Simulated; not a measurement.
# N2C4H6, r2SCAN: a self-consistent calculation at fixed positions

Program: an electronic-structure code (development build), plane waves with its own PAW datasets. The cell is a slab in vacuum. It was generated, and needn't be a real material.

## Input

Lengths are in Å, energies in eV and positions fractional. Keys for the starting density, mixing and convergence are left out.

```yaml
crystal:
  lattice:
    - [4.134167, 0.0, 0.0]
    - [0.662052, 3.96701, 0.0]
    - [0.0, 0.0, 23.38629759]
  atoms:
    - { symbol: "N", position: [0.436247, 0.542444, 0.46598278] }
    - { symbol: "N", position: [0.556654, 0.457671, 0.6365393] }
    - { symbol: C, position: [0.072973, 0.930208, 0.39477249] }
    - { symbol: C, position: [0.940564, 0.072783, 0.56288353] }
    - { symbol: C, position: [0.28073, 0.755441, 0.43806776] }
    - { symbol: C, position: [0.708811, 0.306921, 0.60035049] }
    - { symbol: H, position: [0.918134, 0.08366, 0.40948022] }
    - { symbol: H, position: [0.096996, 0.912394, 0.56947846] }
    - { symbol: H, position: [0.233282, 0.081799, 0.3634607] }
    - { symbol: H, position: [0.756344, 0.962576, 0.53370988] }
    - { symbol: H, position: [0.931865, 0.768498, 0.36422103] }
    - { symbol: H, position: [0.052825, 0.248794, 0.5327119] }
kpoints:
  mp_grid: { grid: [5, 5, 1], shift: [0.0, 0.0, 0.0] }
magnetization:
  spin_polarized: false
scf:
  occupations: { method: gaussian, width: 0.0175 }
  lower_state_search: "off"
hamiltonian:
  pseudopotentials: { kind: paw }
  xc: r2scan
efield:
  axis: 3
  dipole_correction: true
basis:
  ecutwfc: 500
```

## Result

- Free energy: -1867.4457 eV per cell, -155.6205 eV per atom (its zero depends on the PAW datasets)
- Energy extrapolated to zero smearing: -1867.4457 eV per cell
- Valence electrons: 32
- k-points at the start of the run: 13
- Spin: not polarised

Electrons near each atom are the smooth valence density's integral over a sphere (radii in Å: N 1.02, C 1.06, H 0.66). The spheres may overlap, only waves up to 11 Å⁻¹ are summed, and the values aren't ionic charges.

| Atom | Electrons |
|---|---|
| N 1 | 5.19 |
| N 2 | 5.22 |
| C 3 | 4.74 |
| C 4 | 4.74 |
| C 5 | 4.84 |
| C 6 | 4.80 |
| H 7 | 1.19 |
| H 8 | 1.24 |
| H 9 | 0.74 |
| H 10 | 0.80 |
| H 11 | 0.76 |
| H 12 | 0.81 |

Long-wave Fourier components of the smooth valence density, as its integral over the cell times exp(-iG·r), in electrons:

| h k l | d, Å | Re | Im |
|---|---|---|---|
| 0 0 1 | 23.386 | -26.7 | 1.57 |
| 0 0 2 | 11.693 | 13.8 | -1.62 |
| 0 0 3 | 7.795 | -0.05 | -0.11 |
| 0 0 4 | 5.847 | -8.30 | 2.45 |
| 0 0 5 | 4.677 | 9.35 | -3.79 |
| 1 0 0 | 4.078 | -0.54 | -0.44 |
| 1 0 1 | 4.017 | -5.13 | -2.59 |
| 1 0 -1 | 4.017 | 5.48 | 4.30 |
| 0 1 0 | 3.967 | -0.56 | -0.05 |
| 0 1 1 | 3.911 | 4.99 | -4.13 |
| 0 1 -1 | 3.911 | -4.69 | 3.54 |
| 0 0 6 | 3.898 | -5.63 | 3.41 |
| 1 0 2 | 3.850 | 8.76 | 1.91 |
| 1 0 -2 | 3.850 | -7.93 | -5.47 |

This state isn't known to be the ground state.
